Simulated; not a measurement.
# Ba3Yb4O9, PBE: a self-consistent calculation at fixed positions

Program: an electronic-structure code (development build), plane waves with its own PAW datasets. The cell is disordered. It was generated, and needn't be a real material.

## Input

Lengths are in Å, energies in eV and positions fractional. Keys for the starting density, mixing and convergence are left out.

```yaml
crystal:
  lattice:
    - [6.681972, 0.838522, 0.150976]
    - [-0.584891, 6.30399, 0.60643]
    - [-1.524014, 0.362851, 6.82566]
  atoms:
    - { symbol: Ba, position: [0.758029, 0.662345, 0.52988] }
    - { symbol: Ba, position: [0.907943, 0.201502, 0.347593] }
    - { symbol: Ba, position: [0.716973, 0.149494, 0.789502] }
    - { symbol: Yb, position: [0.9808, 0.768474, 0.139803] }
    - { symbol: Yb, position: [0.427984, 0.907, 0.130313] }
    - { symbol: Yb, position: [0.325523, 0.899077, 0.58334] }
    - { symbol: Yb, position: [0.206832, 0.372122, 0.030132] }
    - { symbol: O, position: [0.842739, 0.481541, 0.953266] }
    - { symbol: O, position: [0.350281, 0.462638, 0.590982] }
    - { symbol: O, position: [0.110065, 0.538644, 0.458547] }
    - { symbol: O, position: [0.064003, 0.779229, 0.769682] }
    - { symbol: O, position: [0.162732, 0.028266, 0.837879] }
    - { symbol: O, position: [0.410759, 0.557755, 0.808959] }
    - { symbol: O, position: [0.27075, 0.247784, 0.733175] }
    - { symbol: O, position: [0.623095, 0.370026, 0.048038] }
    - { symbol: O, position: [0.515605, 0.237219, 0.323552] }
kpoints:
  mp_grid: { grid: [3, 3, 3], shift: [0.0, 0.5, 0.0] }
magnetization:
  spin_polarized: false
scf:
  occupations: { method: fermi_dirac }
  lower_state_search: "off"
hamiltonian:
  pseudopotentials: { kind: paw }
  xc: pbe
basis:
  ecutwfc: 420
```

## Result

- Free energy: -78124.7964 eV per cell, -4882.7998 eV per atom (its zero depends on the PAW datasets)
- Energy extrapolated to zero smearing: -78124.5654 eV per cell
- Valence electrons: 180
- k-points at the start of the run: 14
- Spin: not polarised

Electrons near each atom are the smooth valence density's integral over a sphere (radii in Å: Ba 1.40, Yb 1.40, O 0.95). The spheres may overlap, only waves up to 11 Å⁻¹ are summed, and the values aren't ionic charges.

| Atom | Electrons |
|---|---|
| Ba 1 | 7.47 |
| Ba 2 | 7.48 |
| Ba 3 | 7.44 |
| Yb 4 | 22.12 |
| Yb 5 | 22.07 |
| Yb 6 | 22.05 |
| Yb 7 | 22.01 |
| O 8 | 5.48 |
| O 9 | 5.40 |
| O 10 | 5.50 |
| O 11 | 5.49 |
| O 12 | 5.52 |
| O 13 | 5.44 |
| O 14 | 5.51 |
| O 15 | 5.39 |
| O 16 | 5.44 |

Long-wave Fourier components of the smooth valence density, as its integral over the cell times exp(-iG·r), in electrons:

| h k l | d, Å | Re | Im |
|---|---|---|---|
| 0 0 1 | 6.774 | 24.4 | -5.52 |
| 1 0 0 | 6.601 | 0.31 | -42.4 |
| 0 1 0 | 6.259 | 6.98 | 14.3 |
| 1 0 -1 | 5.272 | -1.37 | 3.71 |
| 0 1 1 | 5.056 | -2.10 | -11.7 |
| 1 1 0 | 4.703 | -14.5 | 1.63 |
| 1 -1 0 | 4.397 | -19.1 | -18.5 |
| 1 0 1 | 4.323 | 22.7 | -8.51 |
| 0 1 -1 | 4.244 | -17.5 | -3.89 |
| 1 -1 -1 | 4.205 | 13.7 | -8.58 |
| 1 1 -1 | 3.879 | -25.4 | 0.60 |
| 1 1 1 | 3.847 | -4.13 | 29.1 |
| 0 0 2 | 3.387 | 15.4 | -42.3 |
| 1 -1 1 | 3.324 | 6.63 | 11.1 |

This state isn't known to be the ground state.
